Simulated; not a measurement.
# Zr4Rh4, PBE: a self-consistent calculation at fixed positions

Program: an electronic-structure code (development build), plane waves with its own PAW datasets. The cell is disordered. It was generated, and needn't be a real material.

## Input

Lengths are in Å, energies in eV and positions fractional. Keys for the starting density, mixing and convergence are left out.

```yaml
crystal:
  lattice:
    - [6.141896, 0.262966, 0.286642]
    - [-0.537708, 5.647348, -1.239353]
    - [-0.071916, -0.051095, 4.694394]
  atoms:
    - { symbol: Zr, position: [0.660902, 0.010899, 0.186051] }
    - { symbol: Zr, position: [0.154325, 0.918986, 0.030376] }
    - { symbol: Zr, position: [0.165569, 0.280282, 0.687776] }
    - { symbol: Zr, position: [0.757432, 0.532626, 0.809642] }
    - { symbol: Rh, position: [0.940273, 0.400816, 0.260087] }
    - { symbol: Rh, position: [0.495766, 0.846914, 0.648309] }
    - { symbol: Rh, position: [0.395031, 0.575629, 0.163504] }
    - { symbol: Rh, position: [0.947839, 0.841042, 0.511737] }
kpoints:
  mp_grid: { grid: [3, 3, 4], shift: [0.5, 0.5, 0.5] }
magnetization:
  spin_polarized: false
scf:
  occupations: { method: fermi_dirac }
  lower_state_search: "off"
hamiltonian:
  pseudopotentials: { kind: paw }
  xc: pbe
basis:
  ecutwfc: 420
```

## Result

- Free energy: -42348.6983 eV per cell, -5293.5873 eV per atom (its zero depends on the PAW datasets)
- Energy extrapolated to zero smearing: -42348.5773 eV per cell
- Valence electrons: 116
- k-points at the start of the run: 18
- Spin: not polarised

Electrons near each atom are the smooth valence density's integral over a sphere (radii in Å: Zr 1.40, Rh 1.40). The spheres may overlap, only waves up to 11 Å⁻¹ are summed, and the values aren't ionic charges.

| Atom | Electrons |
|---|---|
| Zr 1 | 10.07 |
| Zr 2 | 10.15 |
| Zr 3 | 9.99 |
| Zr 4 | 10.13 |
| Rh 5 | 16.38 |
| Rh 6 | 16.33 |
| Rh 7 | 16.20 |
| Rh 8 | 16.40 |

Long-wave Fourier components of the smooth valence density, as its integral over the cell times exp(-iG·r), in electrons:

| h k l | d, Å | Re | Im |
|---|---|---|---|
| 1 0 0 | 6.142 | 7.13 | 2.34 |
| 0 1 0 | 5.652 | -1.95 | 19.4 |
| 0 0 1 | 4.577 | -4.04 | -7.12 |
| 1 -1 0 | 4.279 | -1.43 | 13.8 |
| 1 1 0 | 4.049 | -4.20 | -13.6 |
| 0 1 -1 | 4.018 | -3.24 | -16.7 |
| 1 0 1 | 3.701 | -7.35 | -12.3 |
| 1 0 -1 | 3.639 | -10.4 | -0.69 |
| 1 -1 1 | 3.450 | 6.73 | 9.92 |
| 1 1 -1 | 3.281 | 1.91 | 8.06 |
| 0 1 1 | 3.225 | -14.2 | 3.60 |
| 2 0 0 | 3.071 | 16.6 | 9.52 |
| 1 -1 -1 | 2.878 | -12.7 | -10.5 |
| 1 1 1 | 2.833 | 21.5 | -17.1 |

This state isn't known to be the ground state.
